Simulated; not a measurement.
# LaO6SrBaRu, a composed functional: a self-consistent calculation at fixed positions

Program: an electronic-structure code (development build), plane waves with its own PAW datasets. The cell is a crystal's, with a point defect. It was generated, and needn't be a real material.

## Input

Lengths are in Å, energies in eV and positions fractional. Keys for the starting density, mixing and convergence are left out.

```yaml
crystal:
  lattice:
    - [2.836485, 3.143586, 4.063513]
    - [2.875523, -3.034181, 3.975721]
    - [6.048092, -0.035687, -0.202464]
  atoms:
    - { symbol: La, position: [0.489184, 0.506715, 0.99043] }
    - { symbol: O, position: [0.197845, 0.749423, 0.298307] }
    - { symbol: O, position: [0.796661, 0.245518, 0.698016] }
    - { symbol: O, position: [0.801234, 0.242714, 0.244363] }
    - { symbol: O, position: [0.192027, 0.756961, 0.766487] }
    - { symbol: Sr, position: [0.753051, 0.744277, 0.26031] }
    - { symbol: Ba, position: [0.244182, 0.266646, 0.749064] }
    - { symbol: Ru, position: [0.997755, 0.997927, 0.495177] }
    - { symbol: O, position: [0.27502, 0.20247, 0.259212] }
    - { symbol: O, position: [0.738108, 0.806984, 0.724534] }
kpoints:
  mp_grid: { grid: [2, 2, 2], shift: [0, 0, 0] }
magnetization:
  spin_polarized: false
scf:
  occupations: { method: fermi_dirac }
hamiltonian:
  pseudopotentials: { kind: paw }
  xc:
    exchange: hjs_pbesol
    correlation: pbesol
    exx: { coeff: 0.288, omega: 0.291 }
basis:
  ecutwfc: 420
```

## Result

The hybrid ran on the mesh above. Its free energy and density were then corrected to a 4×4×4 mesh, by adding the change that a PBEsol run showed between the two meshes.

- Free energy: -24822.3065 eV per cell, -2482.2306 eV per atom (its zero depends on the PAW datasets)
- Valence electrons: 83
- k-points at the start of the run: 8
- Spin: not polarised

Electrons near each atom are the smooth valence density's integral over a sphere (radii in Å: La 1.40, O 0.95, Sr 1.40, Ba 1.40, Ru 1.40). The spheres may overlap, only waves up to 11 Å⁻¹ are summed, and the values aren't ionic charges.

| Atom | Electrons |
|---|---|
| La 1 | 8.49 |
| O 2 | 5.69 |
| O 3 | 5.68 |
| O 4 | 5.68 |
| O 5 | 5.70 |
| Sr 6 | 7.91 |
| Ba 7 | 7.33 |
| Ru 8 | 15.90 |
| O 9 | 5.72 |
| O 10 | 5.74 |

Long-wave Fourier components of the smooth valence density, as its integral over the cell times exp(-iG·r), in electrons:

| h k l | d, Å | Re | Im |
|---|---|---|---|
| 0 0 1 | 5.046 | -9.88 | -0.68 |
| 1 0 0 | 5.013 | 11.8 | 0.48 |
| 0 1 0 | 4.865 | 8.75 | 1.02 |
| 1 1 1 | 4.702 | -9.29 | 0.68 |
| 0 1 1 | 4.338 | -17.4 | -0.98 |
| 1 0 1 | 4.294 | -17.1 | -2.21 |
| 1 1 0 | 4.112 | 16.2 | 2.04 |
| 1 0 -1 | 3.103 | -14.1 | -1.51 |
| 1 -1 0 | 3.087 | 13.1 | 0.40 |
| 1 1 2 | 3.017 | 12.9 | 0.92 |
| 0 1 -1 | 3.017 | -12.9 | 0.13 |
| 2 1 1 | 2.925 | -12.7 | -1.86 |
| 1 2 1 | 2.878 | -12.0 | 0.02 |
| 1 -1 -1 | 2.667 | -0.75 | 1.33 |

This state isn't known to be the ground state.
